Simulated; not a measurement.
# Cu3VSe4, r2SCAN with spin-orbit coupling: a self-consistent calculation at fixed positions

Program: an electronic-structure code (development build), plane waves with its own PAW datasets. The cell is a known structure type with other elements put in, at an estimated volume. It was generated, and needn't be a real material.

## Input

Lengths are in Å, energies in eV and positions fractional. Keys for the starting density, mixing and convergence are left out.

```yaml
crystal:
  lattice:
    - [5.587724, 0.0, 0.0]
    - [0.0, 5.587724, 0.0]
    - [0.0, 0.0, 5.587724]
  atoms:
    - { symbol: Cu, position: [0.5, 0.0, 0.0] }
    - { symbol: Cu, position: [0.0, 0.5, 0.0] }
    - { symbol: Cu, position: [0.0, 0.0, 0.5] }
    - { symbol: V, position: [0.0, 0.0, 0.0] }
    - { symbol: Se, position: [0.2372, 0.2372, 0.2372] }
    - { symbol: Se, position: [0.2372, 0.7628, 0.7628] }
    - { symbol: Se, position: [0.7628, 0.7628, 0.2372] }
    - { symbol: Se, position: [0.7628, 0.2372, 0.7628] }
kpoints:
  mp_grid: { grid: [3, 3, 3], shift: [0.5, 0.5, 0.5] }
magnetization:
  noncollinear: true
  spin_orbit: true
scf:
  occupations: { method: fermi_dirac }
hamiltonian:
  pseudopotentials: { kind: paw_fr }
  xc: r2scan
basis:
  ecutwfc: 500
```

## Result

- Free energy: -44708.7170 eV per cell, -5588.5896 eV per atom (its zero depends on the PAW datasets)
- Energy extrapolated to zero smearing: -44708.7153 eV per cell
- Valence electrons: 134
- k-points at the start of the run: 4
- Spin: spinor wavefunctions, with every site's spin moment under 0.01 μB

Electrons near each atom are the smooth valence density's integral over a sphere (radii in Å: Cu 1.40, V 1.40, Se 1.40). The spheres may overlap, only waves up to 11 Å⁻¹ are summed, and the values aren't ionic charges.

| Atom | Electrons |
|---|---|
| Cu 1 | 18.71 |
| Cu 2 | 18.71 |
| Cu 3 | 18.71 |
| V 4 | 12.63 |
| Se 5 | 15.22 |
| Se 6 | 15.22 |
| Se 7 | 15.22 |
| Se 8 | 15.22 |

Long-wave Fourier components of the smooth valence density, as its integral over the cell times exp(-iG·r), in electrons:

| h k l | d, Å | Re | Im |
|---|---|---|---|
| 0 0 1 | 5.588 | 33.1 | 0.00 |
| 0 1 0 | 5.588 | 33.1 | 0.00 |
| 1 0 0 | 5.588 | 33.1 | 0.00 |
| 0 1 1 | 3.951 | -5.99 | 0.00 |
| 0 1 -1 | 3.951 | -5.99 | 0.00 |
| 1 0 1 | 3.951 | -5.99 | 0.00 |
| 1 0 -1 | 3.951 | -5.99 | 0.00 |
| 1 1 0 | 3.951 | -5.99 | 0.00 |
| 1 -1 0 | 3.951 | -5.99 | 0.00 |
| 1 1 1 | 3.226 | -36.3 | 45.1 |
| 1 1 -1 | 3.226 | -36.3 | -45.1 |
| 1 -1 1 | 3.226 | -36.3 | -45.1 |
| 1 -1 -1 | 3.226 | -36.3 | 45.1 |
| 0 0 2 | 2.794 | 9.19 | 0.00 |

This state isn't known to be the ground state.
